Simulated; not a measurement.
# Hg2P2O8Li2, r2SCAN: a self-consistent calculation at fixed positions

Program: an electronic-structure code (development build), plane waves with its own PAW datasets. The cell is disordered. It was generated, and needn't be a real material.

## Input

Lengths are in Å, energies in eV and positions fractional. Keys for the starting density, mixing and convergence are left out.

```yaml
crystal:
  lattice:
    - [5.994966, 0.566578, -1.127459]
    - [0.311659, 5.354552, 0.220473]
    - [-0.147339, 0.257957, 5.439841]
  atoms:
    - { symbol: Hg, position: [0.520328, 0.331064, 0.509245] }
    - { symbol: Hg, position: [0.078632, 0.220999, 0.528309] }
    - { symbol: P, position: [0.425024, 0.003224, 0.168813] }
    - { symbol: P, position: [0.648737, 0.825143, 0.602894] }
    - { symbol: O, position: [0.74711, 0.083244, 0.887965] }
    - { symbol: O, position: [0.284893, 0.801827, 0.547849] }
    - { symbol: O, position: [0.889059, 0.478715, 0.784374] }
    - { symbol: O, position: [0.773146, 0.576769, 0.336925] }
    - { symbol: O, position: [0.197645, 0.339343, 0.943326] }
    - { symbol: O, position: [0.857386, 0.324037, 0.104972] }
    - { symbol: O, position: [0.019341, 0.80962, 0.683484] }
    - { symbol: O, position: [0.791716, 0.009244, 0.305078] }
    - { symbol: Li, position: [0.496297, 0.577414, 0.960272] }
    - { symbol: Li, position: [0.033405, 0.734404, 0.121467] }
kpoints:
  mp_grid: { grid: [3, 4, 4], shift: [0.5, 0.0, 0.0] }
magnetization:
  spin_polarized: false
scf:
  occupations: { method: fermi_dirac, width: 0.1392 }
  lower_state_search: "off"
hamiltonian:
  pseudopotentials: { kind: paw }
  xc: r2scan
basis:
  ecutwfc: 500
```

## Result

- Free energy: -34106.3448 eV per cell, -2436.1675 eV per atom (its zero depends on the PAW datasets)
- Energy extrapolated to zero smearing: -34106.1479 eV per cell
- Valence electrons: 104
- k-points at the start of the run: 26
- Spin: not polarised

Electrons near each atom are the smooth valence density's integral over a sphere (radii in Å: Hg 1.40, P 1.39, O 0.95, Li 1.40). The spheres may overlap, only waves up to 11 Å⁻¹ are summed, and the values aren't ionic charges.

| Atom | Electrons |
|---|---|
| Hg 1 | 18.54 |
| Hg 2 | 18.44 |
| P 3 | 4.05 |
| P 4 | 4.29 |
| O 5 | 5.37 |
| O 6 | 5.40 |
| O 7 | 5.36 |
| O 8 | 5.44 |
| O 9 | 5.40 |
| O 10 | 5.30 |
| O 11 | 5.37 |
| O 12 | 5.43 |
| Li 13 | 2.58 |
| Li 14 | 2.47 |

Long-wave Fourier components of the smooth valence density, as its integral over the cell times exp(-iG·r), in electrons:

| h k l | d, Å | Re | Im |
|---|---|---|---|
| 1 0 0 | 5.915 | 8.50 | 7.58 |
| 0 0 1 | 5.293 | -27.8 | 6.18 |
| 0 1 0 | 5.276 | -4.15 | -25.3 |
| 1 0 -1 | 4.465 | -2.69 | 0.73 |
| 1 1 0 | 4.302 | 2.83 | -2.84 |
| 0 1 1 | 3.982 | -0.39 | 9.00 |
| 1 -1 0 | 3.652 | 5.27 | -0.80 |
| 1 0 1 | 3.571 | 11.3 | 11.3 |
| 0 1 -1 | 3.532 | -1.03 | 12.1 |
| 1 1 -1 | 3.447 | -5.15 | 3.08 |
| 1 -1 -1 | 3.371 | -13.7 | 9.15 |
| 1 1 1 | 3.239 | -8.54 | 3.67 |
| 2 0 0 | 2.957 | 6.99 | -4.40 |
| 2 0 -1 | 2.866 | -22.3 | 5.80 |

This state isn't known to be the ground state.
